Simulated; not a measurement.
# Cl2O8Ho2, r2SCAN: a self-consistent calculation at fixed positions

Program: an electronic-structure code (development build), plane waves with its own PAW datasets. The cell is a slab in vacuum. It was generated, and needn't be a real material.

## Input

Lengths are in Å, energies in eV and positions fractional. Keys for the starting density, mixing and convergence are left out.

```yaml
crystal:
  lattice:
    - [5.94287, 0.0, 0.0]
    - [-1.516147, 6.295323, 0.0]
    - [0.0, 0.0, 20.67784368]
  atoms:
    - { symbol: Cl, position: [0.824418, 0.148406, 0.46946663] }
    - { symbol: Cl, position: [0.209037, 0.728793, 0.5273736] }
    - { symbol: O, position: [0.070025, 0.264757, 0.42659752] }
    - { symbol: O, position: [0.180692, 0.787634, 0.44638256] }
    - { symbol: O, position: [0.718618, 0.886041, 0.42579532] }
    - { symbol: O, position: [0.37058, 0.551042, 0.53201225] }
    - { symbol: O, position: [0.940384, 0.627304, 0.57270489] }
    - { symbol: O, position: [0.646965, 0.330526, 0.46419249] }
    - { symbol: O, position: [0.323477, 0.990641, 0.56899985] }
    - { symbol: O, position: [0.839544, 0.100117, 0.55126706] }
    - { symbol: Ho, position: [0.581236, 0.345082, 0.58893199] }
    - { symbol: Ho, position: [0.440111, 0.543154, 0.41106801] }
kpoints:
  mp_grid: { grid: [3, 3, 1], shift: [0.5, 0.5, 0.0] }
magnetization:
  spin_polarized: false
scf:
  occupations: { method: fermi_dirac }
hamiltonian:
  pseudopotentials: { kind: paw }
  xc: r2scan
efield:
  axis: 3
  dipole_correction: true
  amplitude: 0.089
basis:
  ecutwfc: 500
```

## Result

- Free energy: -29353.3198 eV per cell, -2446.1100 eV per atom (its zero depends on the PAW datasets)
- Energy extrapolated to zero smearing: -29352.9311 eV per cell
- Valence electrons: 104
- k-points at the start of the run: 5
- Spin: not polarised

Electrons near each atom are the smooth valence density's integral over a sphere (radii in Å: Cl 1.28, O 0.95, Ho 1.40). The spheres may overlap, only waves up to 11 Å⁻¹ are summed, and the values aren't ionic charges.

| Atom | Electrons |
|---|---|
| Cl 1 | 6.85 |
| Cl 2 | 6.88 |
| O 3 | 5.58 |
| O 4 | 5.53 |
| O 5 | 5.48 |
| O 6 | 5.71 |
| O 7 | 5.51 |
| O 8 | 5.63 |
| O 9 | 5.49 |
| O 10 | 5.54 |
| Ho 11 | 18.72 |
| Ho 12 | 18.74 |

Long-wave Fourier components of the smooth valence density, as its integral over the cell times exp(-iG·r), in electrons:

| h k l | d, Å | Re | Im |
|---|---|---|---|
| 0 0 1 | 20.678 | -93.3 | -0.58 |
| 0 0 2 | 10.339 | 64.5 | 0.93 |
| 0 0 3 | 6.893 | -26.7 | -0.92 |
| 0 1 0 | 6.295 | -21.5 | -7.43 |
| 0 1 1 | 6.022 | 25.2 | 8.73 |
| 0 1 -1 | 6.022 | 10.8 | 3.70 |
| 1 0 0 | 5.778 | -23.2 | 2.03 |
| 1 0 1 | 5.564 | 14.4 | -1.62 |
| 1 0 -1 | 5.564 | 24.1 | -1.59 |
| 0 1 2 | 5.377 | -20.3 | -7.12 |
| 0 1 -2 | 5.377 | 2.56 | 1.03 |
| 0 0 4 | 5.170 | -9.33 | 0.54 |
| 1 0 2 | 5.044 | -1.33 | 0.60 |
| 1 0 -2 | 5.044 | -16.5 | 0.39 |

This state isn't known to be the ground state.
